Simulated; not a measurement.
# CdCrF6, r2SCAN: a self-consistent calculation at fixed positions

Program: an electronic-structure code (development build), plane waves with its own PAW datasets. The cell is strained, with displaced atoms. It was generated, and needn't be a real material.

## Input

Lengths are in Å, energies in eV and positions fractional. Keys for the starting density, mixing and convergence are left out.

```yaml
crystal:
  lattice:
    - [2.666746, 4.554716, -0.047106]
    - [-2.533265, 4.477651, -0.009416]
    - [-0.078896, -3.040576, 4.713494]
  atoms:
    - { symbol: Cd, position: [0.497595, 0.493784, 0.488584] }
    - { symbol: Cr, position: [0.006069, 0.993702, 0.004098] }
    - { symbol: F, position: [0.203671, 0.624568, 0.756086] }
    - { symbol: F, position: [0.918816, 0.221565, 0.773667] }
    - { symbol: F, position: [0.640483, 0.925598, 0.775319] }
    - { symbol: F, position: [0.787363, 0.362365, 0.2231] }
    - { symbol: F, position: [0.077531, 0.777807, 0.224012] }
    - { symbol: F, position: [0.36816, 0.084308, 0.227492] }
kpoints:
  mp_grid: { grid: [4, 4, 4], shift: [0.5, 0.5, 0.0] }
magnetization:
  spin_polarized: false
scf:
  occupations: { method: cold, width: 0.0273 }
  lower_state_search: "off"
hamiltonian:
  pseudopotentials: { kind: paw }
  xc: r2scan
basis:
  ecutwfc: 500
```

## Result

- Free energy: -16511.3622 eV per cell, -2063.9203 eV per atom (its zero depends on the PAW datasets)
- Energy extrapolated to zero smearing: -16511.3614 eV per cell
- Valence electrons: 76
- k-points at the start of the run: 32
- Spin: not polarised

Electrons near each atom are the smooth valence density's integral over a sphere (radii in Å: Cd 1.40, Cr 1.40, F 0.96). The spheres may overlap, only waves up to 11 Å⁻¹ are summed, and the values aren't ionic charges.

| Atom | Electrons |
|---|---|
| Cd 1 | 18.52 |
| Cr 2 | 14.76 |
| F 3 | 6.70 |
| F 4 | 6.72 |
| F 5 | 6.72 |
| F 6 | 6.72 |
| F 7 | 6.74 |
| F 8 | 6.73 |

Long-wave Fourier components of the smooth valence density, as its integral over the cell times exp(-iG·r), in electrons:

| h k l | d, Å | Re | Im |
|---|---|---|---|
| 0 0 1 | 4.694 | 0.04 | -1.34 |
| 1 0 0 | 4.317 | 0.93 | -0.20 |
| 1 1 -1 | 4.314 | 0.26 | 0.42 |
| 0 1 0 | 4.249 | -0.43 | -0.90 |
| 1 0 -1 | 3.863 | 29.5 | -0.70 |
| 1 1 0 | 3.779 | 28.0 | 2.04 |
| 0 1 -1 | 3.750 | 29.1 | -0.12 |
| 1 1 -2 | 2.793 | 19.5 | -0.87 |
| 0 1 1 | 2.769 | 19.8 | 0.87 |
| 1 0 1 | 2.762 | 19.2 | 1.78 |
| 2 1 -1 | 2.639 | 7.44 | 0.46 |
| 1 -1 0 | 2.599 | 6.17 | -0.85 |
| 1 2 -1 | 2.572 | 6.11 | 0.84 |
| 1 0 -2 | 2.417 | -6.33 | 1.98 |

This state isn't known to be the ground state.
